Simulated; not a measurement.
# Be2Se2, PBE: a self-consistent calculation at fixed positions

Program: an electronic-structure code (development build), plane waves with its own PAW datasets. The cell is strained, with displaced atoms. It was generated, and needn't be a real material.

## Input

Lengths are in Å, energies in eV and positions fractional. Keys for the starting density, mixing and convergence are left out.

```yaml
crystal:
  lattice:
    - [-2.566174, 0.007172, 2.563603]
    - [2.55471, -0.003138, 2.552139]
    - [-0.010311, 5.138988, 0.004034]
  atoms:
    - { symbol: Be, position: [0.984713, 0.015645, 0.991375] }
    - { symbol: Be, position: [0.45245, 0.532688, 0.478913] }
    - { symbol: Se, position: [0.992603, 0.490855, 0.256783] }
    - { symbol: Se, position: [0.503501, 0.981501, 0.755872] }
kpoints:
  mp_grid: { grid: [5, 5, 4], shift: [0.5, 0.0, 0.0] }
magnetization:
  spin_polarized: false
scf:
  occupations: { method: fermi_dirac, width: 0.0347 }
  lower_state_search: "off"
hamiltonian:
  pseudopotentials: { kind: paw }
  xc: pbe
basis:
  ecutwfc: 420
```

## Result

- Free energy: -11126.5117 eV per cell, -2781.6279 eV per atom (its zero depends on the PAW datasets)
- Energy extrapolated to zero smearing: -11126.5117 eV per cell
- Valence electrons: 36
- k-points at the start of the run: 51
- Spin: not polarised

Electrons near each atom are the smooth valence density's integral over a sphere (radii in Å: Be 1.31, Se 1.40). The spheres may overlap, only waves up to 11 Å⁻¹ are summed, and the values aren't ionic charges.

| Atom | Electrons |
|---|---|
| Be 1 | 2.19 |
| Be 2 | 2.26 |
| Se 3 | 15.31 |
| Se 4 | 15.27 |

Long-wave Fourier components of the smooth valence density, as its integral over the cell times exp(-iG·r), in electrons:

| h k l | d, Å | Re | Im |
|---|---|---|---|
| 0 0 1 | 5.139 | -0.07 | -0.07 |
| 1 0 0 | 3.627 | 0.02 | 0.66 |
| 0 1 0 | 3.611 | -0.05 | 0.80 |
| 1 0 1 | 2.969 | 0.42 | -21.4 |
| 1 0 -1 | 2.958 | -0.06 | 21.7 |
| 0 1 -1 | 2.957 | 3.77 | -21.7 |
| 0 1 1 | 2.952 | 0.05 | 21.6 |
| 0 0 2 | 2.570 | -18.8 | 1.69 |
| 1 -1 0 | 2.560 | -18.8 | 1.70 |
| 1 1 0 | 2.558 | -18.7 | -1.89 |
| 1 -1 1 | 2.295 | -1.02 | 0.05 |
| 1 1 1 | 2.291 | -0.01 | -0.03 |
| 1 1 -1 | 2.288 | 0.12 | 0.01 |
| 1 -1 -1 | 2.288 | 1.19 | -0.10 |

This state isn't known to be the ground state.
